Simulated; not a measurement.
# Mg2S6As2, a composed functional: a self-consistent calculation at fixed positions

Program: an electronic-structure code (development build), plane waves with its own PAW datasets. The cell is a known structure type with other elements put in, at an estimated volume. It was generated, and needn't be a real material.

## Input

Lengths are in Å, energies in eV and positions fractional. Keys for the starting density, mixing and convergence are left out.

```yaml
crystal:
  lattice:
    - [6.184995, 0.0, 0.0]
    - [-3.092497, 5.356366, 0.0]
    - [0.0, -3.570907, 6.501131]
  atoms:
    - { symbol: Mg, position: [0.16788, 0.33576, 0.50364] }
    - { symbol: Mg, position: [0.83212, 0.66424, 0.49636] }
    - { symbol: S, position: [0.41104, 0.15724, 0.24522] }
    - { symbol: S, position: [0.08798, 0.49902, 0.24522] }
    - { symbol: S, position: [0.7462, 0.83418, 0.24522] }
    - { symbol: S, position: [0.58896, 0.84276, 0.75478] }
    - { symbol: S, position: [0.91202, 0.50098, 0.75478] }
    - { symbol: S, position: [0.2538, 0.16582, 0.75478] }
    - { symbol: As, position: [0.44516, 0.89032, 0.33548] }
    - { symbol: As, position: [0.55484, 0.10968, 0.66452] }
kpoints:
  mp_grid: { grid: [4, 4, 3], shift: [0.0, 0.0, 0.0] }
magnetization:
  spin_polarized: false
scf:
  occupations: { method: fermi_dirac }
  lower_state_search: "off"
hamiltonian:
  pseudopotentials: { kind: paw }
  xc: { exchange: { rpbe: 0.38, b88: 0.62 }, correlation: pbesol }
basis:
  ecutwfc: 420
```

## Result

- Free energy: -19052.5279 eV per cell, -1905.2528 eV per atom (its zero depends on the PAW datasets)
- Energy extrapolated to zero smearing: -19052.5279 eV per cell
- Valence electrons: 86
- k-points at the start of the run: 26
- Spin: not polarised

Electrons near each atom are the smooth valence density's integral over a sphere (radii in Å: Mg 1.40, S 1.32, As 1.40). The spheres may overlap, only waves up to 11 Å⁻¹ are summed, and the values aren't ionic charges.

| Atom | Electrons |
|---|---|
| Mg 1 | 8.92 |
| Mg 2 | 8.92 |
| S 3 | 5.43 |
| S 4 | 5.43 |
| S 5 | 5.43 |
| S 6 | 5.43 |
| S 7 | 5.43 |
| S 8 | 5.43 |
| As 9 | 15.01 |
| As 10 | 15.01 |

Long-wave Fourier components of the smooth valence density, as its integral over the cell times exp(-iG·r), in electrons:

| h k l | d, Å | Re | Im |
|---|---|---|---|
| 0 0 1 | 6.501 | -30.7 | 0.00 |
| 1 0 0 | 5.165 | -15.6 | 0.00 |
| 0 1 -1 | 5.165 | -15.6 | 0.00 |
| 1 -1 0 | 5.165 | -15.6 | 0.00 |
| 0 1 0 | 4.695 | 11.0 | 0.00 |
| 1 0 -1 | 4.695 | 11.0 | 0.00 |
| 1 -1 1 | 4.695 | 11.0 | 0.00 |
| 0 1 -2 | 3.606 | -3.27 | 0.00 |
| 1 0 1 | 3.606 | -3.27 | 0.00 |
| 1 -1 -1 | 3.606 | -3.27 | 0.00 |
| 0 0 2 | 3.251 | -13.0 | 0.00 |
| 0 1 1 | 3.153 | 10.8 | 0.00 |
| 1 0 -2 | 3.153 | 10.8 | 0.00 |
| 1 -1 2 | 3.153 | 10.8 | 0.00 |

This state isn't known to be the ground state.
